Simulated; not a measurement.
# ZrFeF3, a composed functional: a self-consistent calculation at fixed positions

Program: an electronic-structure code (development build), plane waves with its own PAW datasets. The cell is a known structure type with other elements put in, at an estimated volume. It was generated, and needn't be a real material.

## Input

Lengths are in Å, energies in eV and positions fractional. Keys for the starting density, mixing and convergence are left out.

```yaml
crystal:
  lattice:
    - [3.671016, 0.0, 0.0]
    - [0.0, 3.671016, 0.0]
    - [0.0, 0.0, 3.671016]
  atoms:
    - { symbol: Zr, position: [0.0, 0.0, 0.0] }
    - { symbol: Fe, position: [0.5, 0.5, 0.5], spin: 4.0 }
    - { symbol: F, position: [0.5, 0.5, 0.0] }
    - { symbol: F, position: [0.0, 0.5, 0.5] }
    - { symbol: F, position: [0.5, 0.0, 0.5] }
kpoints:
  mp_grid: { grid: [5, 5, 5], shift: [0, 0, 0] }
magnetization:
  spin_polarized: true
scf:
  occupations: { method: fermi_dirac }
hamiltonian:
  pseudopotentials: { kind: paw }
  xc:
    exchange: pbe
    correlation: pbe
    exx: { coeff: 0.202, omega: 0.12 }
basis:
  ecutwfc: 420
```

## Result

- Free energy: -11084.7736 eV per cell, -2216.9547 eV per atom (its zero depends on the PAW datasets)
- Energy extrapolated to zero smearing: -11084.7519 eV per cell
- Valence electrons: 49
- k-points at the start of the run: 10
- Spin: collinear
- Total spin moment of the cell: about 1.0 μB

Electrons near each atom are the smooth valence density's integral over a sphere (radii in Å: Zr 1.40, Fe 1.40, F 0.96). The spheres may overlap, only waves up to 11 Å⁻¹ are summed, and the values aren't ionic charges. The spin moments are the program's own, from other spheres that don't overlap.

| Atom | Electrons | Spin moment, μB |
|---|---|---|
| Zr 1 | 10.12 | -1.45 |
| Fe 2 | 17.77 | 3.08 |
| F 3 | 6.91 | 0.04 |
| F 4 | 6.91 | 0.04 |
| F 5 | 6.91 | 0.04 |

Long-wave Fourier components of the smooth valence density, as its integral over the cell times exp(-iG·r), in electrons:

| h k l | d, Å | Re | Im |
|---|---|---|---|
| 0 0 1 | 3.671 | -11.2 | 0.00 |
| 0 1 0 | 3.671 | -11.2 | 0.00 |
| 1 0 0 | 3.671 | -11.2 | 0.00 |
| 0 1 1 | 2.596 | 10.5 | 0.00 |
| 0 1 -1 | 2.596 | 10.5 | 0.00 |
| 1 0 1 | 2.596 | 10.6 | 0.00 |
| 1 0 -1 | 2.596 | 10.6 | 0.00 |
| 1 1 0 | 2.596 | 10.5 | 0.00 |
| 1 -1 0 | 2.596 | 10.5 | 0.00 |
| 1 1 1 | 2.119 | 7.30 | 0.00 |
| 1 1 -1 | 2.119 | 7.35 | 0.00 |
| 1 -1 1 | 2.119 | 7.30 | 0.00 |
| 1 -1 -1 | 2.119 | 7.35 | 0.00 |
| 0 0 2 | 1.835 | 21.6 | 0.00 |

This state isn't known to be the ground state.
